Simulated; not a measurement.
# Mo2Rb4O8, r2SCAN: a self-consistent calculation at fixed positions

Program: an electronic-structure code (development build), plane waves with its own PAW datasets. The cell matches entry 2107023 of the Crystallography Open Database, at 0.998 times its volume per atom.

## Input

Lengths are in Å, energies in eV and positions fractional. Keys for the starting density, mixing and convergence are left out.

```yaml
crystal:
  lattice:
    - [6.40552148, 3.1240719, 0.0]
    - [6.40552148, -3.1240719, 0.0]
    - [3.39071466, 0.0, -7.06430946]
  atoms:
    - { symbol: Mo, position: [0.174, 0.174, 0.773] }
    - { symbol: Mo, position: [0.826, 0.826, 0.227] }
    - { symbol: Rb, position: [0.515, 0.515, 0.763] }
    - { symbol: Rb, position: [0.485, 0.485, 0.237] }
    - { symbol: O, position: [0.336, 0.336, 0.623] }
    - { symbol: O, position: [0.664, 0.664, 0.377] }
    - { symbol: O, position: [0.084, 0.084, 0.649] }
    - { symbol: O, position: [0.916, 0.916, 0.351] }
    - { symbol: Rb, position: [0.848, 0.848, 0.731] }
    - { symbol: Rb, position: [0.152, 0.152, 0.269] }
    - { symbol: O, position: [0.38, 0.902, 0.926] }
    - { symbol: O, position: [0.098, 0.62, 0.074] }
    - { symbol: O, position: [0.62, 0.098, 0.074] }
    - { symbol: O, position: [0.902, 0.38, 0.926] }
kpoints:
  mp_grid: { grid: [4, 4, 3], shift: [0.5, 0.5, 0.5] }
magnetization:
  spin_polarized: false
scf:
  occupations: { method: cold, width: 0.1003 }
  lower_state_search: "off"
hamiltonian:
  pseudopotentials: { kind: paw }
  xc: r2scan
basis:
  ecutwfc: 500
```

## Result

- Free energy: -27605.7423 eV per cell, -1971.8387 eV per atom (its zero depends on the PAW datasets)
- Energy extrapolated to zero smearing: -27605.7423 eV per cell
- Valence electrons: 112
- k-points at the start of the run: 16
- Spin: not polarised

Electrons near each atom are the smooth valence density's integral over a sphere (radii in Å: Mo 1.40, Rb 1.40, O 0.95). The spheres may overlap, only waves up to 11 Å⁻¹ are summed, and the values aren't ionic charges.

| Atom | Electrons |
|---|---|
| Mo 1 | 13.66 |
| Mo 2 | 13.66 |
| Rb 3 | 7.48 |
| Rb 4 | 7.48 |
| O 5 | 5.63 |
| O 6 | 5.63 |
| O 7 | 5.71 |
| O 8 | 5.71 |
| Rb 9 | 7.48 |
| Rb 10 | 7.48 |
| O 11 | 5.65 |
| O 12 | 5.65 |
| O 13 | 5.65 |
| O 14 | 5.65 |

Long-wave Fourier components of the smooth valence density, as its integral over the cell times exp(-iG·r), in electrons:

| h k l | d, Å | Re | Im |
|---|---|---|---|
| 0 0 1 | 7.064 | 8.56 | 0.00 |
| 1 1 1 | 5.891 | 15.0 | 0.00 |
| 1 1 0 | 5.775 | -8.26 | 0.00 |
| 0 1 0 | 5.495 | 9.37 | 0.00 |
| 1 0 0 | 5.495 | 9.37 | 0.00 |
| 0 1 1 | 4.848 | 17.2 | 0.00 |
| 1 0 1 | 4.848 | 17.2 | 0.00 |
| 0 1 -1 | 3.960 | -18.4 | 0.00 |
| 1 0 -1 | 3.960 | -18.4 | 0.00 |
| 1 1 2 | 3.843 | 22.8 | 0.00 |
| 1 1 -1 | 3.747 | -19.8 | 0.00 |
| 0 0 2 | 3.532 | -27.0 | 0.00 |
| 1 2 1 | 3.507 | -9.44 | 0.00 |
| 2 1 1 | 3.507 | -9.44 | 0.00 |

This state isn't known to be the ground state.
